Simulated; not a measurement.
# RbCd4Sb3, PBE: a self-consistent calculation at fixed positions

Program: an electronic-structure code (development build), plane waves with its own PAW datasets. The cell is disordered. It was generated, and needn't be a real material.

## Input

Lengths are in Å, energies in eV and positions fractional. Keys for the starting density, mixing and convergence are left out.

```yaml
crystal:
  lattice:
    - [5.485692, 0.924486, -0.038847]
    - [-0.006541, 7.681368, 0.24807]
    - [-0.418838, -0.606361, 6.334574]
  atoms:
    - { symbol: Rb, position: [0.174099, 0.435065, 0.388398] }
    - { symbol: Cd, position: [0.839245, 0.052374, 0.138949] }
    - { symbol: Cd, position: [0.632388, 0.697577, 0.139619] }
    - { symbol: Cd, position: [0.814392, 0.009491, 0.648257] }
    - { symbol: Cd, position: [0.306944, 0.951521, 0.43841] }
    - { symbol: Sb, position: [0.837322, 0.393751, 0.834119] }
    - { symbol: Sb, position: [0.377422, 0.240152, 0.892708] }
    - { symbol: Sb, position: [0.111592, 0.711482, 0.915339] }
kpoints:
  mp_grid: { grid: [4, 3, 3], shift: [0.5, 0.0, 0.5] }
magnetization:
  spin_polarized: false
scf:
  occupations: { method: fermi_dirac }
  lower_state_search: "off"
hamiltonian:
  pseudopotentials: { kind: paw }
  xc: pbe
basis:
  ecutwfc: 420
```

## Result

- Free energy: -55738.0492 eV per cell, -6967.2562 eV per atom (its zero depends on the PAW datasets)
- Energy extrapolated to zero smearing: -55737.9815 eV per cell
- Valence electrons: 134
- k-points at the start of the run: 18
- Spin: not polarised

Electrons near each atom are the smooth valence density's integral over a sphere (radii in Å: Rb 1.40, Cd 1.40, Sb 1.40). The spheres may overlap, only waves up to 11 Å⁻¹ are summed, and the values aren't ionic charges.

| Atom | Electrons |
|---|---|
| Rb 1 | 7.47 |
| Cd 2 | 18.63 |
| Cd 3 | 18.64 |
| Cd 4 | 18.63 |
| Cd 5 | 18.60 |
| Sb 6 | 13.03 |
| Sb 7 | 12.99 |
| Sb 8 | 12.99 |

Long-wave Fourier components of the smooth valence density, as its integral over the cell times exp(-iG·r), in electrons:

| h k l | d, Å | Re | Im |
|---|---|---|---|
| 0 1 0 | 7.571 | 27.8 | 4.22 |
| 0 0 1 | 6.345 | 18.1 | 1.34 |
| 1 0 0 | 5.470 | 8.49 | 15.2 |
| 0 1 -1 | 4.986 | -37.8 | 7.52 |
| 1 1 0 | 4.816 | 4.59 | 4.92 |
| 0 1 1 | 4.749 | -3.26 | -4.41 |
| 1 0 -1 | 4.314 | 3.05 | 6.34 |
| 1 -1 0 | 4.130 | 1.37 | 11.3 |
| 1 1 -1 | 4.036 | 19.6 | 5.96 |
| 1 0 1 | 3.991 | 1.01 | 28.8 |
| 0 2 0 | 3.785 | 14.2 | -3.90 |
| 1 1 1 | 3.663 | -16.2 | 12.8 |
| 1 -1 -1 | 3.514 | -4.05 | 12.4 |
| 1 -1 1 | 3.412 | 23.4 | -14.2 |

This state isn't known to be the ground state.
